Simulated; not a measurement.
# Ca2Ge6, PBE: a self-consistent calculation at fixed positions

Program: an electronic-structure code (development build), plane waves with its own PAW datasets. The cell is a known structure type with other elements put in, then strained and with its atoms displaced. It was generated, and needn't be a real material.

## Input

Lengths are in Å, energies in eV and positions fractional. Keys for the starting density, mixing and convergence are left out.

```yaml
crystal:
  lattice:
    - [2.20059, 3.845071, -0.059889]
    - [-2.225937, 3.859705, -0.062623]
    - [0.006751, -0.174657, 11.028064]
  atoms:
    - { symbol: Ca, position: [0.300929, 0.346317, 0.252583] }
    - { symbol: Ca, position: [0.688508, 0.681237, 0.753075] }
    - { symbol: Ge, position: [0.999435, 0.99267, 0.003541] }
    - { symbol: Ge, position: [0.012698, 0.013091, 0.506311] }
    - { symbol: Ge, position: [0.293629, 0.344547, 0.960095] }
    - { symbol: Ge, position: [0.678145, 0.681548, 0.470379] }
    - { symbol: Ge, position: [0.296094, 0.34528, 0.532584] }
    - { symbol: Ge, position: [0.64235, 0.679577, 0.047773] }
kpoints:
  mp_grid: { grid: [5, 5, 2], shift: [0.5, 0.5, 0.5] }
magnetization:
  spin_polarized: false
scf:
  occupations: { method: fermi_dirac }
  lower_state_search: "off"
hamiltonian:
  pseudopotentials: { kind: paw }
  xc: pbe
basis:
  ecutwfc: 420
```

## Result

- Free energy: -29402.6845 eV per cell, -3675.3356 eV per atom (its zero depends on the PAW datasets)
- Energy extrapolated to zero smearing: -29402.6068 eV per cell
- Valence electrons: 104
- k-points at the start of the run: 25
- Spin: not polarised

Electrons near each atom are the smooth valence density's integral over a sphere (radii in Å: Ca 1.40, Ge 1.40). The spheres may overlap, only waves up to 11 Å⁻¹ are summed, and the values aren't ionic charges.

| Atom | Electrons |
|---|---|
| Ca 1 | 8.36 |
| Ca 2 | 8.36 |
| Ge 3 | 13.07 |
| Ge 4 | 13.12 |
| Ge 5 | 13.01 |
| Ge 6 | 13.14 |
| Ge 7 | 13.16 |
| Ge 8 | 13.02 |

Long-wave Fourier components of the smooth valence density, as its integral over the cell times exp(-iG·r), in electrons:

| h k l | d, Å | Re | Im |
|---|---|---|---|
| 0 0 1 | 11.024 | -0.49 | -0.16 |
| 0 0 2 | 5.512 | 52.2 | -2.41 |
| 1 1 0 | 3.851 | -12.7 | -2.21 |
| 0 1 0 | 3.849 | -6.38 | 1.90 |
| 1 0 0 | 3.827 | -0.52 | -3.61 |
| 0 0 3 | 3.675 | -3.42 | -0.01 |
| 1 1 -1 | 3.672 | 0.49 | 1.59 |
| 0 1 -1 | 3.653 | 2.53 | 0.69 |
| 1 0 -1 | 3.632 | 1.46 | -1.63 |
| 0 1 1 | 3.615 | -2.16 | 1.91 |
| 1 1 1 | 3.600 | 3.97 | -0.01 |
| 1 0 1 | 3.599 | -4.56 | 0.98 |
| 1 1 -2 | 3.205 | 9.37 | -0.37 |
| 0 1 -2 | 3.181 | 5.78 | 1.19 |

This state isn't known to be the ground state.
